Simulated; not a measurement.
# TiN2I2, a composed functional: a self-consistent calculation at fixed positions

Program: an electronic-structure code (development build), plane waves with its own PAW datasets. The cell is a known structure type with other elements put in, at an estimated volume. It was generated, and needn't be a real material.

## Input

Lengths are in Å, energies in eV and positions fractional. Keys for the starting density, mixing and convergence are left out.

```yaml
crystal:
  lattice:
    - [4.46529634, 4.46529634, 0.0]
    - [4.46529634, -4.46529634, 0.0]
    - [0.0, 0.0, -4.31384182]
  atoms:
    - { symbol: Ti, position: [0.0, 0.0, 0.0], spin: 1.0 }
    - { symbol: "N", position: [0.25, 0.75, 0.0] }
    - { symbol: "N", position: [0.75, 0.25, 0.0] }
    - { symbol: I, position: [0.233, 0.233, 0.5] }
    - { symbol: I, position: [0.767, 0.767, 0.5] }
kpoints:
  mp_grid: { grid: [3, 3, 4], shift: [0, 0, 0] }
magnetization:
  spin_polarized: true
scf:
  occupations: { method: gaussian, width: 0.0433 }
hamiltonian:
  pseudopotentials: { kind: paw }
  xc:
    exchange: pbe
    correlation: pbe
    exx: { coeff: 0.457, omega: 0.131 }
basis:
  ecutwfc: 420
```

## Result

- Free energy: -18304.2433 eV per cell, -3660.8487 eV per atom (its zero depends on the PAW datasets)
- Energy extrapolated to zero smearing: -18304.2433 eV per cell
- Valence electrons: 56
- k-points at the start of the run: 12
- Spin: collinear
- Total spin moment of the cell: about -4.0 μB

Electrons near each atom are the smooth valence density's integral over a sphere (radii in Å: Ti 1.40, N 1.02, I 1.40). The spheres may overlap, only waves up to 11 Å⁻¹ are summed, and the values aren't ionic charges. The spin moments are the program's own, from other spheres that don't overlap.

| Atom | Electrons | Spin moment, μB |
|---|---|---|
| Ti 1 | 10.46 | 1.12 |
| N 2 | 4.18 | -2.12 |
| N 3 | 4.18 | -2.12 |
| I 4 | 15.10 | -0.11 |
| I 5 | 15.10 | -0.11 |

Long-wave Fourier components of the smooth valence density, as its integral over the cell times exp(-iG·r), in electrons:

| h k l | d, Å | Re | Im |
|---|---|---|---|
| 0 1 0 | 6.315 | 13.4 | 0.00 |
| 1 0 0 | 6.315 | 13.4 | 0.00 |
| 1 1 0 | 4.465 | -8.61 | 0.00 |
| 1 -1 0 | 4.465 | 27.2 | 0.00 |
| 0 0 1 | 4.314 | -9.08 | 0.00 |
| 0 1 1 | 3.562 | 5.54 | 0.00 |
| 0 1 -1 | 3.562 | 5.54 | 0.00 |
| 1 0 1 | 3.562 | 5.50 | 0.00 |
| 1 0 -1 | 3.562 | 5.50 | 0.00 |
| 0 2 0 | 3.157 | -19.7 | 0.00 |
| 2 0 0 | 3.157 | -19.8 | 0.00 |
| 1 1 1 | 3.103 | 34.3 | 0.00 |
| 1 1 -1 | 3.103 | 34.3 | 0.00 |
| 1 -1 1 | 3.103 | -20.0 | 0.00 |

This state isn't known to be the ground state.
